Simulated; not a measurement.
# Ag2O2Ni, a composed functional: a self-consistent calculation at fixed positions

Program: an electronic-structure code (development build), plane waves with its own PAW datasets. The cell is strained, with displaced atoms. It was generated, and needn't be a real material.

## Input

Lengths are in Å, energies in eV and positions fractional. Keys for the starting density, mixing and convergence are left out.

```yaml
crystal:
  lattice:
    - [2.891293, -0.021454, 0.086743]
    - [-1.464227, 2.48825, -0.04495]
    - [-1.212858, 0.831546, 7.710994]
  atoms:
    - { symbol: Ag, position: [0.245531, 0.81189, 0.616025] }
    - { symbol: Ag, position: [0.866367, 0.272608, 0.351485] }
    - { symbol: O, position: [0.40078, 0.65373, 0.120692] }
    - { symbol: O, position: [0.618547, 0.405486, 0.867478] }
    - { symbol: Ni, position: [0.980487, 0.020223, 0.000988], spin: 2.0 }
kpoints:
  mp_grid: { grid: [7, 7, 3], shift: [0, 0, 0] }
magnetization:
  spin_polarized: true
scf:
  occupations: { method: fermi_dirac, width: 0.0169 }
hamiltonian:
  pseudopotentials: { kind: paw }
  xc:
    exchange: pbe
    correlation: pbe
    exx: { coeff: 0.225, omega: 0.311 }
basis:
  ecutwfc: 420
```

## Result

- Free energy: -22156.0964 eV per cell, -4431.2193 eV per atom (its zero depends on the PAW datasets)
- Energy extrapolated to zero smearing: -22156.0959 eV per cell
- Valence electrons: 68
- k-points at the start of the run: 74
- Spin: collinear
- Total spin moment of the cell: about 1.1 μB

Electrons near each atom are the smooth valence density's integral over a sphere (radii in Å: Ag 1.40, O 0.95, Ni 1.38). The spheres may overlap, only waves up to 11 Å⁻¹ are summed, and the values aren't ionic charges. The spin moments are the program's own, from other spheres that don't overlap.

| Atom | Electrons | Spin moment, μB |
|---|---|---|
| Ag 1 | 18.17 | 0.01 |
| Ag 2 | 18.24 | 0.01 |
| O 3 | 5.79 | 0.03 |
| O 4 | 5.68 | 0.02 |
| Ni 5 | 18.74 | 0.91 |

Long-wave Fourier components of the smooth valence density, as the integral over the cell of the density times exp(-iG·r), in electrons:

| h k l | d, Å | Re | Im |
|---|---|---|---|
| 0 0 1 | 7.744 | 1.34 | -2.23 |
| 0 0 2 | 3.872 | 12.2 | -0.69 |
| 0 0 3 | 2.581 | 23.5 | 4.46 |
| 1 -1 -1 | 2.482 | 11.9 | 1.70 |
| 1 -1 0 | 2.481 | -6.25 | 4.73 |
| 1 0 0 | 2.478 | 13.6 | -0.92 |
| 0 1 0 | 2.463 | 9.21 | -1.21 |
| 0 1 1 | 2.422 | -5.03 | 1.21 |
| 1 0 -1 | 2.399 | -6.40 | 10.1 |
| 1 0 1 | 2.324 | 12.9 | -0.63 |
| 0 1 -1 | 2.279 | 16.5 | -4.41 |
| 1 -1 -2 | 2.261 | 14.5 | -0.50 |
| 1 -1 1 | 2.260 | 35.0 | 3.95 |
| 0 1 2 | 2.186 | 34.3 | -3.21 |

This state isn't known to be the ground state.
